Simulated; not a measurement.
# V2Ca6N6, a composed functional: a self-consistent calculation at fixed positions

Program: an electronic-structure code (development build), plane waves with its own PAW datasets. The cell matches entry 1005057 of the Crystallography Open Database, at 0.968 times its volume per atom. It carries a charge of -2 e.

## Input

Lengths are in Å, energies in eV and positions fractional. Keys for the starting density, mixing and convergence are left out.

```yaml
crystal:
  lattice:
    - [6.64516725, 0.0, 0.0]
    - [0.0, 5.00984472, 0.0]
    - [1.28218982, 0.0, 6.52331445]
  atoms:
    - { symbol: V, position: [0.8028, 0.25, 0.3028] }
    - { symbol: V, position: [0.1972, 0.75, 0.6972] }
    - { symbol: Ca, position: [0.3915, 0.25, 0.8915] }
    - { symbol: Ca, position: [0.6085, 0.75, 0.1085] }
    - { symbol: Ca, position: [0.9021, 0.25, 0.8297] }
    - { symbol: Ca, position: [0.0979, 0.75, 0.1703] }
    - { symbol: Ca, position: [0.3298, 0.25, 0.4022] }
    - { symbol: Ca, position: [0.6702, 0.75, 0.5978] }
    - { symbol: "N", position: [0.6268, 0.25, 0.1271] }
    - { symbol: "N", position: [0.3732, 0.75, 0.8729] }
    - { symbol: "N", position: [0.318, 0.75, 0.4315] }
    - { symbol: "N", position: [0.682, 0.25, 0.5685] }
    - { symbol: "N", position: [0.9317, 0.75, 0.8159] }
    - { symbol: "N", position: [0.0683, 0.25, 0.1841] }
kpoints:
  mp_grid: { grid: [3, 4, 3], shift: [0.0, 0.5, 0.0] }
magnetization:
  spin_polarized: false
scf:
  occupations: { method: fermi_dirac }
  lower_state_search: "off"
hamiltonian:
  pseudopotentials: { kind: paw }
  xc: { exchange: { slater: 0.43, pbe: 0.57 }, correlation: lda }
total_charge: -2
basis:
  ecutwfc: 420
```

## Result

- Free energy: -18962.8967 eV per cell, -1354.4926 eV per atom (its zero depends on the PAW datasets)
- Energy extrapolated to zero smearing: -18962.7723 eV per cell
- Valence electrons: 118
- k-points at the start of the run: 10
- Spin: not polarised

Electrons near each atom are the smooth valence density's integral over a sphere (radii in Å: V 1.40, Ca 1.40, N 1.02). The spheres may overlap, only waves up to 11 Å⁻¹ are summed, and the values aren't ionic charges.

| Atom | Electrons |
|---|---|
| V 1 | 13.72 |
| V 2 | 13.72 |
| Ca 3 | 8.74 |
| Ca 4 | 8.74 |
| Ca 5 | 8.72 |
| Ca 6 | 8.72 |
| Ca 7 | 8.72 |
| Ca 8 | 8.72 |
| N 9 | 4.98 |
| N 10 | 4.98 |
| N 11 | 4.93 |
| N 12 | 4.93 |
| N 13 | 4.93 |
| N 14 | 4.93 |

Long-wave Fourier components of the smooth valence density, as the integral over the cell of the density times exp(-iG·r), in electrons:

| h k l | d, Å | Re | Im |
|---|---|---|---|
| 0 0 1 | 6.523 | 1.74 | 0.00 |
| 1 0 0 | 6.520 | -1.89 | 0.00 |
| 1 0 1 | 5.133 | 10.6 | 0.00 |
| 1 0 -1 | 4.222 | -4.72 | 0.00 |
| 0 1 1 | 3.973 | -15.8 | 0.00 |
| 0 1 -1 | 3.973 | 15.8 | 0.00 |
| 1 1 0 | 3.973 | 15.8 | 0.00 |
| 1 -1 0 | 3.973 | -15.8 | 0.00 |
| 1 1 1 | 3.585 | -6.30 | 0.00 |
| 1 -1 1 | 3.585 | 6.30 | 0.00 |
| 0 0 2 | 3.262 | -14.5 | 0.00 |
| 2 0 0 | 3.260 | -14.3 | 0.00 |
| 1 1 -1 | 3.229 | 0.07 | 0.00 |
| 1 -1 -1 | 3.229 | -0.07 | 0.00 |

This state isn't known to be the ground state.
